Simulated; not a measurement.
# GaP2Rb2, PBE: a self-consistent calculation at fixed positions

Program: an electronic-structure code (development build), plane waves with its own PAW datasets. The system is an isolated atom, molecule or cluster in a periodic box.

## Input

Lengths are in Å, energies in eV and positions fractional. Keys for the starting density, mixing and convergence are left out.

```yaml
crystal:
  lattice:
    - [18.680786, 0.0, 0.0]
    - [0.0, 18.680786, 0.0]
    - [0.0, 0.0, 18.680786]
  atoms:
    - { symbol: Ga, position: [0.5, 0.5, 0.5] }
    - { symbol: P, position: [0.517210255, 0.5, 0.591890588] }
    - { symbol: P, position: [0.589880452, 0.5, 0.471489665] }
    - { symbol: Rb, position: [0.634357811, 0.373434845, 0.574536471] }
    - { symbol: Rb, position: [0.732990667, 0.5, 0.387629399] }
kpoints:
  mp_grid: { grid: [1, 1, 1], shift: [0.0, 0.0, 0.0] }
magnetization:
  spin_polarized: false
scf:
  occupations: { method: fermi_dirac }
  lower_state_search: "off"
hamiltonian:
  pseudopotentials: { kind: paw }
  xc: pbe
total_charge: -1
basis:
  ecutwfc: 420
```

## Result

- Free energy: -11822.2331 eV per cell, -2364.4466 eV per atom (its zero depends on the PAW datasets)
- Energy extrapolated to zero smearing: -11822.1272 eV per cell
- Valence electrons: 42
- k-points at the start of the run: 1
- Spin: not polarised

Electrons near each atom are the smooth valence density's integral over a sphere (radii in Å: Ga 1.40, P 1.39, Rb 1.40). The spheres may overlap, only waves up to 11 Å⁻¹ are summed, and the values aren't ionic charges.

| Atom | Electrons |
|---|---|
| Ga 1 | 13.48 |
| P 2 | 5.24 |
| P 3 | 5.24 |
| Rb 4 | 7.46 |
| Rb 5 | 7.45 |

Long-wave Fourier components of the smooth valence density, as its integral over the cell times exp(-iG·r), in electrons:

| h k l | d, Å | Re | Im |
|---|---|---|---|
| 0 0 1 | 18.681 | -36.9 | 0.08 |
| 0 1 0 | 18.681 | -38.2 | -6.26 |
| 1 0 0 | 18.681 | -29.0 | 18.7 |
| 0 1 1 | 13.209 | 36.3 | 6.45 |
| 0 1 -1 | 13.209 | 31.0 | 4.40 |
| 1 0 1 | 13.209 | 29.6 | -19.2 |
| 1 0 -1 | 13.209 | 23.9 | -11.2 |
| 1 1 0 | 13.209 | 31.3 | -12.2 |
| 1 -1 0 | 13.209 | 22.1 | -20.0 |
| 1 1 1 | 10.785 | -34.0 | 14.8 |
| 1 1 -1 | 10.785 | -23.4 | 4.60 |
| 1 -1 1 | 10.785 | -22.6 | 17.7 |
| 1 -1 -1 | 10.785 | -18.9 | 15.3 |
| 0 0 2 | 9.340 | 24.8 | -1.19 |

This state isn't known to be the ground state.
